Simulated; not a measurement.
# Mo2Rh6, PBE: a self-consistent calculation at fixed positions

Program: an electronic-structure code (development build), plane waves with its own PAW datasets. The cell is a slab in vacuum. It was generated, and needn't be a real material.

## Input

Lengths are in Å, energies in eV and positions fractional. Keys for the starting density, mixing and convergence are left out.

```yaml
crystal:
  lattice:
    - [5.744433, 0.0, 0.0]
    - [2.692027, -4.62076, 0.0]
    - [0.0, 0.0, 14.195128]
  atoms:
    - { symbol: Mo, position: [0.317472, 0.311165, 0.078513] }
    - { symbol: Mo, position: [0.67499, 0.656896, 0.230652] }
    - { symbol: Rh, position: [0.830006, 0.838373, 0.072192] }
    - { symbol: Rh, position: [0.68957, 0.149261, 0.227949] }
    - { symbol: Rh, position: [0.842007, 0.321469, 0.075789] }
    - { symbol: Rh, position: [0.203815, 0.147942, 0.223285] }
    - { symbol: Rh, position: [0.356531, 0.834982, 0.077678] }
    - { symbol: Rh, position: [0.15792, 0.6954, 0.228994] }
kpoints:
  mp_grid: { grid: [4, 4, 1], shift: [0.0, 0.5, 0.0] }
magnetization:
  spin_polarized: false
scf:
  occupations: { method: fermi_dirac }
  lower_state_search: "off"
hamiltonian:
  pseudopotentials: { kind: paw }
  xc: pbe
basis:
  ecutwfc: 420
```

## Result

- Free energy: -48322.9422 eV per cell, -6040.3678 eV per atom (its zero depends on the PAW datasets)
- Energy extrapolated to zero smearing: -48322.7496 eV per cell
- Valence electrons: 130
- k-points at the start of the run: 8
- Spin: not polarised

Electrons near each atom are the smooth valence density's integral over a sphere (radii in Å: Mo 1.40, Rh 1.40). The spheres may overlap, only waves up to 11 Å⁻¹ are summed, and the values aren't ionic charges.

| Atom | Electrons |
|---|---|
| Mo 1 | 12.59 |
| Mo 2 | 12.46 |
| Rh 3 | 16.20 |
| Rh 4 | 16.25 |
| Rh 5 | 16.22 |
| Rh 6 | 16.38 |
| Rh 7 | 16.33 |
| Rh 8 | 16.21 |

Long-wave Fourier components of the smooth valence density, as its integral over the cell times exp(-iG·r), in electrons:

| h k l | d, Å | Re | Im |
|---|---|---|---|
| 0 0 1 | 14.195 | 65.2 | -91.8 |
| 0 0 2 | 7.098 | -22.5 | -64.5 |
| 1 0 0 | 4.963 | 2.85 | 0.67 |
| 1 1 0 | 4.793 | 0.16 | -2.63 |
| 0 0 3 | 4.732 | -14.6 | -4.21 |
| 1 0 1 | 4.685 | 0.11 | 0.57 |
| 1 0 -1 | 4.685 | 3.19 | 4.18 |
| 0 1 0 | 4.621 | 10.3 | 0.98 |
| 1 1 1 | 4.541 | -1.75 | -5.71 |
| 1 1 -1 | 4.541 | -1.69 | -2.96 |
| 0 1 1 | 4.394 | 5.02 | -6.70 |
| 0 1 -1 | 4.394 | 5.04 | 8.43 |
| 1 0 2 | 4.068 | 0.32 | 3.61 |
| 1 0 -2 | 4.068 | -0.60 | 6.30 |

This state isn't known to be the ground state.
